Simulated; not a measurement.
# Mn4Br8, PBE: a self-consistent calculation at fixed positions

Program: an electronic-structure code (development build), plane waves with its own PAW datasets. The cell is disordered. It was generated, and needn't be a real material.

## Input

Lengths are in Å, energies in eV and positions fractional. Keys for the starting density, mixing and convergence are left out.

```yaml
crystal:
  lattice:
    - [6.634561, -0.636902, 0.058506]
    - [-0.760202, 7.052964, 0.620458]
    - [-1.604277, -0.602747, 7.086348]
  atoms:
    - { symbol: Mn, position: [0.426941, 0.583791, 0.680091] }
    - { symbol: Mn, position: [0.148611, 0.753473, 0.321848] }
    - { symbol: Mn, position: [0.818553, 0.421686, 0.918106] }
    - { symbol: Mn, position: [0.059429, 0.798755, 0.737065] }
    - { symbol: Br, position: [0.279364, 0.382911, 0.231994] }
    - { symbol: Br, position: [0.448421, 0.051867, 0.137494] }
    - { symbol: Br, position: [0.171512, 0.229538, 0.844721] }
    - { symbol: Br, position: [0.903757, 0.079352, 0.247953] }
    - { symbol: Br, position: [0.375145, 0.125098, 0.548459] }
    - { symbol: Br, position: [0.629009, 0.688561, 0.134417] }
    - { symbol: Br, position: [0.713936, 0.981734, 0.846814] }
    - { symbol: Br, position: [0.935389, 0.3966, 0.513673] }
kpoints:
  mp_grid: { grid: [3, 3, 3], shift: [0.5, 0.0, 0.5] }
magnetization:
  spin_polarized: false
scf:
  occupations: { method: fermi_dirac }
  lower_state_search: "off"
hamiltonian:
  pseudopotentials: { kind: paw }
  xc: pbe
basis:
  ecutwfc: 420
```

## Result

- Free energy: -37842.3765 eV per cell, -3153.5314 eV per atom (its zero depends on the PAW datasets)
- Energy extrapolated to zero smearing: -37841.6428 eV per cell
- Valence electrons: 116
- k-points at the start of the run: 14
- Spin: not polarised

Electrons near each atom are the smooth valence density's integral over a sphere (radii in Å: Mn 1.40, Br 1.40). The spheres may overlap, only waves up to 11 Å⁻¹ are summed, and the values aren't ionic charges.

| Atom | Electrons |
|---|---|
| Mn 1 | 13.63 |
| Mn 2 | 13.63 |
| Mn 3 | 13.63 |
| Mn 4 | 13.63 |
| Br 5 | 5.90 |
| Br 6 | 5.94 |
| Br 7 | 5.94 |
| Br 8 | 5.93 |
| Br 9 | 5.93 |
| Br 10 | 5.90 |
| Br 11 | 5.94 |
| Br 12 | 5.89 |

Long-wave Fourier components of the smooth valence density, as its integral over the cell times exp(-iG·r), in electrons:

| h k l | d, Å | Re | Im |
|---|---|---|---|
| 0 0 1 | 7.139 | 2.65 | 11.9 |
| 0 1 0 | 6.976 | -9.21 | 11.1 |
| 1 0 0 | 6.396 | 11.0 | -10.8 |
| 1 0 -1 | 5.327 | 4.33 | 19.6 |
| 1 -1 0 | 5.265 | -7.91 | -8.23 |
| 0 1 -1 | 5.027 | 1.78 | 0.68 |
| 0 1 1 | 4.953 | -2.31 | -18.3 |
| 1 -1 -1 | 4.590 | -1.43 | -5.61 |
| 1 0 1 | 4.348 | -5.40 | 19.5 |
| 1 1 0 | 4.307 | 14.2 | 1.47 |
| 1 -1 1 | 3.955 | 1.91 | 5.36 |
| 1 1 -1 | 3.949 | -13.6 | -18.1 |
| 0 0 2 | 3.569 | -23.8 | 4.00 |
| 0 2 0 | 3.488 | -4.79 | 1.93 |

This state isn't known to be the ground state.
